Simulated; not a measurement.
# Mn4O7H4, PBE: a self-consistent calculation at fixed positions

Program: an electronic-structure code (development build), plane waves with its own PAW datasets. The cell is a crystal's, with a point defect. It was generated, and needn't be a real material.

## Input

Lengths are in Å, energies in eV and positions fractional. Keys for the starting density, mixing and convergence are left out.

```yaml
crystal:
  lattice:
    - [10.531044, -0.019984, -0.004293]
    - [-0.005379, 2.844635, -0.00377]
    - [-0.001833, -0.005979, 4.484405]
  atoms:
    - { symbol: Mn, position: [0.142889, 0.257834, 0.952132] }
    - { symbol: Mn, position: [0.35645, 0.750807, 0.447437] }
    - { symbol: Mn, position: [0.641739, 0.24441, 0.553706] }
    - { symbol: Mn, position: [0.860112, 0.740538, 0.046237] }
    - { symbol: O, position: [0.812209, 0.255352, 0.303221] }
    - { symbol: O, position: [0.310542, 0.246573, 0.202519] }
    - { symbol: O, position: [0.18603, 0.756749, 0.700286] }
    - { symbol: O, position: [0.930793, 0.254793, 0.797845] }
    - { symbol: O, position: [0.573407, 0.752941, 0.305668] }
    - { symbol: O, position: [0.425729, 0.254661, 0.690094] }
    - { symbol: O, position: [0.070341, 0.740998, 0.189639] }
    - { symbol: H, position: [0.895624, 0.255559, 0.613334] }
    - { symbol: H, position: [0.612798, 0.74414, 0.100713] }
    - { symbol: H, position: [0.399326, 0.24931, 0.888439] }
    - { symbol: H, position: [0.104696, 0.750079, 0.39271] }
kpoints:
  mp_grid: { grid: [2, 6, 4], shift: [0.0, 0.0, 0.5] }
magnetization:
  spin_polarized: false
scf:
  occupations: { method: fermi_dirac }
  lower_state_search: "off"
hamiltonian:
  pseudopotentials: { kind: paw }
  xc: pbe
basis:
  ecutwfc: 420
```

## Result

- Free energy: -19626.1537 eV per cell, -1308.4102 eV per atom (its zero depends on the PAW datasets)
- Energy extrapolated to zero smearing: -19625.8064 eV per cell
- Valence electrons: 106
- k-points at the start of the run: 24
- Spin: not polarised

Electrons near each atom are the smooth valence density's integral over a sphere (radii in Å: Mn 1.40, O 0.95, H 0.66). The spheres may overlap, only waves up to 11 Å⁻¹ are summed, and the values aren't ionic charges.

| Atom | Electrons |
|---|---|
| Mn 1 | 15.42 |
| Mn 2 | 15.43 |
| Mn 3 | 14.55 |
| Mn 4 | 15.14 |
| O 5 | 5.66 |
| O 6 | 5.70 |
| O 7 | 5.70 |
| O 8 | 5.95 |
| O 9 | 5.83 |
| O 10 | 5.94 |
| O 11 | 5.90 |
| H 12 | 1.25 |
| H 13 | 0.95 |
| H 14 | 1.16 |
| H 15 | 1.04 |

Long-wave Fourier components of the smooth valence density, as its integral over the cell times exp(-iG·r), in electrons:

| h k l | d, Å | Re | Im |
|---|---|---|---|
| 1 0 0 | 10.531 | 2.68 | -5.68 |
| 2 0 0 | 5.266 | -8.47 | 3.65 |
| 0 0 1 | 4.484 | -1.73 | -4.58 |
| 1 0 -1 | 4.127 | 27.7 | -3.51 |
| 1 0 1 | 4.125 | 35.4 | 0.40 |
| 3 0 0 | 3.510 | -3.49 | 2.65 |
| 2 0 -1 | 3.415 | -6.10 | -2.72 |
| 2 0 1 | 3.413 | 8.76 | 4.04 |
| 0 1 0 | 2.845 | -1.02 | -4.23 |
| 3 0 -1 | 2.765 | -26.5 | 4.29 |
| 3 0 1 | 2.763 | -29.4 | -3.22 |
| 1 -1 0 | 2.749 | -4.90 | -1.94 |
| 1 1 0 | 2.744 | 2.44 | 1.72 |
| 4 0 0 | 2.633 | -39.8 | -3.57 |

This state isn't known to be the ground state.
